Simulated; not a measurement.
# Cr4S8Cd2Se, PBE +U: a self-consistent calculation at fixed positions

Program: an electronic-structure code (development build), plane waves with its own PAW datasets. The cell is a crystal's, with a point defect. It was generated, and needn't be a real material.

## Input

Lengths are in Å, energies in eV and positions fractional. Keys for the starting density, mixing and convergence are left out.

```yaml
crystal:
  lattice:
    - [-0.048213, 5.18171, 5.31882]
    - [5.421865, -0.061964, 5.33257]
    - [5.370328, 5.143923, -0.010427]
  atoms:
    - { symbol: Cr, position: [0.641341, 0.646049, 0.589788], spin: 3.0 }
    - { symbol: Cr, position: [0.127457, 0.613062, 0.635426], spin: 3.0 }
    - { symbol: Cr, position: [0.619245, 0.652556, 0.155249], spin: 3.0 }
    - { symbol: Cr, position: [0.614439, 0.087677, 0.648141], spin: 3.0 }
    - { symbol: S, position: [0.353509, 0.393849, 0.410431] }
    - { symbol: S, position: [0.408444, 0.842002, 0.866385] }
    - { symbol: S, position: [0.367394, 0.400817, 0.833957] }
    - { symbol: S, position: [0.856463, 0.432005, 0.863412] }
    - { symbol: S, position: [0.825439, 0.399196, 0.406437] }
    - { symbol: S, position: [0.846517, 0.856731, 0.902121] }
    - { symbol: S, position: [0.401301, 0.849058, 0.393459] }
    - { symbol: S, position: [0.867355, 0.886961, 0.39849] }
    - { symbol: Cd, position: [0.013341, 0.02477, 0.963077] }
    - { symbol: Cd, position: [0.269874, 0.24464, 0.226157] }
    - { symbol: Se, position: [0.189191, 0.616786, 0.999157] }
kpoints:
  mp_grid: { grid: [3, 3, 3], shift: [0.5, 0.5, 0.5] }
magnetization:
  spin_polarized: true
scf:
  occupations: { method: fermi_dirac }
hamiltonian:
  pseudopotentials: { kind: paw }
  xc: pbe
  hubbard:
    sites: [{ species: Cr, l: d, u_eff: 6.83 }]
    projectors: all-electron-ortho-atomic
basis:
  ecutwfc: 420
```

## Result

- Free energy: -42695.5704 eV per cell, -2846.3714 eV per atom (its zero depends on the PAW datasets)
- Energy extrapolated to zero smearing: -42695.4843 eV per cell
- Valence electrons: 160
- k-points at the start of the run: 14
- Spin: collinear
- Total spin moment of the cell: about 14.6 μB

Electrons near each atom are the smooth valence density's integral over a sphere (radii in Å: Cr 1.40, S 1.32, Cd 1.40, Se 1.40). The spheres may overlap, only waves up to 11 Å⁻¹ are summed, and the values aren't ionic charges. The spin moments are the program's own, from other spheres that don't overlap.

| Atom | Electrons | Spin moment, μB |
|---|---|---|
| Cr 1 | 13.26 | 3.34 |
| Cr 2 | 13.20 | 3.38 |
| Cr 3 | 13.18 | 3.38 |
| Cr 4 | 13.09 | 3.72 |
| S 5 | 5.29 | -0.31 |
| S 6 | 5.44 | -0.10 |
| S 7 | 5.70 | -0.04 |
| S 8 | 5.33 | -0.26 |
| S 9 | 5.34 | -0.28 |
| S 10 | 5.46 | -0.14 |
| S 11 | 5.50 | -0.19 |
| S 12 | 5.32 | -0.31 |
| Cd 13 | 18.86 | 0.00 |
| Cd 14 | 18.95 | 0.00 |
| Se 15 | 15.42 | 0.07 |

Long-wave Fourier components of the smooth valence density, as its integral over the cell times exp(-iG·r), in electrons:

| h k l | d, Å | Re | Im |
|---|---|---|---|
| 0 1 0 | 6.184 | -9.91 | 15.0 |
| 1 0 0 | 6.162 | 0.32 | -12.1 |
| 0 0 1 | 6.104 | 11.8 | 5.20 |
| 1 1 1 | 6.087 | 1.16 | 13.3 |
| 0 1 1 | 5.420 | -5.15 | 6.23 |
| 1 1 0 | 5.331 | -5.56 | 10.2 |
| 1 0 1 | 5.193 | 9.79 | -10.5 |
| 1 2 1 | 3.801 | 19.4 | -12.5 |
| 1 0 -1 | 3.799 | 33.6 | -22.7 |
| 1 -1 0 | 3.785 | 20.1 | 11.0 |
| 0 1 -1 | 3.728 | 20.6 | -1.90 |
| 1 1 2 | 3.715 | 35.8 | 20.1 |
| 2 1 1 | 3.711 | 41.7 | -3.40 |
| 0 2 1 | 3.269 | 19.1 | 20.2 |

This state isn't known to be the ground state.
